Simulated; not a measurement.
# Tl2Au6Rb4, r2SCAN: a self-consistent calculation at fixed positions

Program: an electronic-structure code (development build), plane waves with its own PAW datasets. The cell is strained, with displaced atoms. It was generated, and needn't be a real material.

## Input

Lengths are in Å, energies in eV and positions fractional. Keys for the starting density, mixing and convergence are left out.

```yaml
crystal:
  lattice:
    - [5.592647, 0.168429, -0.030816]
    - [0.200623, 6.438641, 0.11353]
    - [-0.049246, 0.152316, 9.29078]
  atoms:
    - { symbol: Tl, position: [0.245218, 0.531704, 0.590711] }
    - { symbol: Tl, position: [0.804324, 0.476944, 0.416029] }
    - { symbol: Au, position: [0.238513, 0.204065, 0.771022] }
    - { symbol: Au, position: [0.206449, 0.812021, 0.777959] }
    - { symbol: Au, position: [0.752676, 0.76086, 0.192586] }
    - { symbol: Au, position: [0.730626, 0.192962, 0.21738] }
    - { symbol: Au, position: [0.974472, 0.037544, 0.012477] }
    - { symbol: Au, position: [0.521125, 0.990973, 0.998326] }
    - { symbol: Rb, position: [0.23646, 0.027967, 0.348196] }
    - { symbol: Rb, position: [0.745862, 0.005445, 0.611502] }
    - { symbol: Rb, position: [0.252805, 0.529271, 0.117871] }
    - { symbol: Rb, position: [0.73947, 0.490839, 0.851612] }
kpoints:
  mp_grid: { grid: [3, 3, 2], shift: [0.0, 0.0, 0.0] }
magnetization:
  spin_polarized: false
scf:
  occupations: { method: fermi_dirac }
  lower_state_search: "off"
hamiltonian:
  pseudopotentials: { kind: paw }
  xc: r2scan
basis:
  ecutwfc: 500
```

## Result

- Free energy: -115012.4535 eV per cell, -9584.3711 eV per atom (its zero depends on the PAW datasets)
- Energy extrapolated to zero smearing: -115012.4012 eV per cell
- Valence electrons: 176
- k-points at the start of the run: 10
- Spin: not polarised

Electrons near each atom are the smooth valence density's integral over a sphere (radii in Å: Tl 1.40, Au 1.40, Rb 1.40). The spheres may overlap, only waves up to 11 Å⁻¹ are summed, and the values aren't ionic charges.

| Atom | Electrons |
|---|---|
| Tl 1 | 11.46 |
| Tl 2 | 11.39 |
| Au 3 | 17.97 |
| Au 4 | 18.00 |
| Au 5 | 17.99 |
| Au 6 | 18.01 |
| Au 7 | 17.97 |
| Au 8 | 17.95 |
| Rb 9 | 7.50 |
| Rb 10 | 7.49 |
| Rb 11 | 7.49 |
| Rb 12 | 7.49 |

Long-wave Fourier components of the smooth valence density, as its integral over the cell times exp(-iG·r), in electrons:

| h k l | d, Å | Re | Im |
|---|---|---|---|
| 0 0 1 | 9.286 | 30.8 | -0.02 |
| 0 1 0 | 6.427 | 29.9 | -2.56 |
| 1 0 0 | 5.584 | 7.54 | 4.70 |
| 0 1 1 | 5.372 | 34.0 | 2.12 |
| 0 1 -1 | 5.201 | 35.5 | 0.76 |
| 1 0 -1 | 4.812 | -55.1 | 3.49 |
| 1 0 1 | 4.760 | 48.6 | 9.93 |
| 0 0 2 | 4.643 | -17.9 | -9.97 |
| 1 1 0 | 4.350 | 0.44 | 1.20 |
| 1 -1 0 | 4.093 | -3.79 | 1.30 |
| 1 1 1 | 3.960 | 4.87 | 2.87 |
| 1 1 -1 | 3.919 | -5.06 | -1.62 |
| 0 1 2 | 3.827 | 12.9 | -1.02 |
| 1 -1 -1 | 3.789 | -2.36 | 4.10 |

This state isn't known to be the ground state.
